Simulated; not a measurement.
# CuO6TeBa2, r2SCAN: a self-consistent calculation at fixed positions

Program: an electronic-structure code (development build), plane waves with its own PAW datasets. The cell is a slab in vacuum. It was generated, and needn't be a real material.

## Input

Lengths are in Å, energies in eV and positions fractional. Keys for the starting density, mixing and convergence are left out.

```yaml
crystal:
  lattice:
    - [5.941614, 0.0, 0.0]
    - [2.596435, 5.0156, 0.0]
    - [0.0, 0.0, 20.90143873]
  atoms:
    - { symbol: Cu, position: [0.637936, 0.748113, 0.59332943], spin: 1.0 }
    - { symbol: O, position: [0.222846, 0.215896, 0.42823432], spin: 0.0 }
    - { symbol: O, position: [0.520114, 0.073673, 0.5461404], spin: 0.0 }
    - { symbol: O, position: [0.461125, 0.577523, 0.52278612], spin: 0.0 }
    - { symbol: O, position: [0.173694, 0.727789, 0.40667057], spin: 0.0 }
    - { symbol: Te, position: [0.345133, 0.374325, 0.48092048], spin: 0.0 }
    - { symbol: O, position: [0.664117, 0.218974, 0.43537152], spin: 0.0 }
    - { symbol: O, position: [0.978211, 0.580389, 0.53059249], spin: 0.0 }
    - { symbol: Ba, position: [0.665397, 0.723129, 0.42929999], spin: 0.0 }
    - { symbol: Ba, position: [0.974168, 0.076956, 0.53492336], spin: 0.0 }
kpoints:
  mp_grid: { grid: [4, 4, 1], shift: [0.0, 0.0, 0.0] }
magnetization:
  spin_polarized: true
scf:
  occupations: { method: fermi_dirac, width: 0.0218 }
hamiltonian:
  pseudopotentials: { kind: paw }
  xc: r2scan
efield:
  axis: 3
  dipole_correction: true
basis:
  ecutwfc: 500
```

## Result

- Free energy: -28964.4597 eV per cell, -2896.4460 eV per atom (its zero depends on the PAW datasets)
- Energy extrapolated to zero smearing: -28964.4597 eV per cell
- Valence electrons: 91
- k-points at the start of the run: 10
- Spin: collinear
- Total spin moment of the cell: about -1.0 μB

Electrons near each atom are the smooth valence density's integral over a sphere (radii in Å: Cu 1.40, O 0.95, Te 1.40, Ba 1.40). The spheres may overlap, only waves up to 11 Å⁻¹ are summed, and the values aren't ionic charges. The spin moments are the program's own, from other spheres that don't overlap.

| Atom | Electrons | Spin moment, μB |
|---|---|---|
| Cu 1 | 18.35 | 0.00 |
| O 2 | 5.78 | -0.04 |
| O 3 | 5.69 | -0.01 |
| O 4 | 5.80 | 0.00 |
| O 5 | 5.34 | -0.88 |
| Te 6 | 15.21 | 0.00 |
| O 7 | 5.72 | -0.02 |
| O 8 | 5.61 | 0.00 |
| Ba 9 | 7.36 | 0.00 |
| Ba 10 | 7.35 | 0.00 |

Long-wave Fourier components of the smooth valence density, as its integral over the cell times exp(-iG·r), in electrons:

| h k l | d, Å | Re | Im |
|---|---|---|---|
| 0 0 1 | 20.901 | -83.0 | 1.85 |
| 0 0 2 | 10.451 | 61.8 | -3.01 |
| 0 0 3 | 6.967 | -33.9 | 3.10 |
| 1 0 0 | 5.277 | -19.9 | 3.84 |
| 0 0 4 | 5.225 | 7.66 | -2.19 |
| 1 0 1 | 5.116 | 8.29 | -6.64 |
| 1 0 -1 | 5.116 | 27.5 | 2.39 |
| 0 1 0 | 5.016 | -7.64 | 8.71 |
| 1 1 0 | 4.943 | -15.0 | 3.68 |
| 0 1 1 | 4.877 | -1.17 | -3.74 |
| 0 1 -1 | 4.877 | 16.6 | -7.31 |
| 1 1 1 | 4.810 | 20.3 | -12.0 |
| 1 1 -1 | 4.810 | 5.36 | 1.95 |
| 1 0 2 | 4.710 | 3.56 | 4.56 |

This state isn't known to be the ground state.
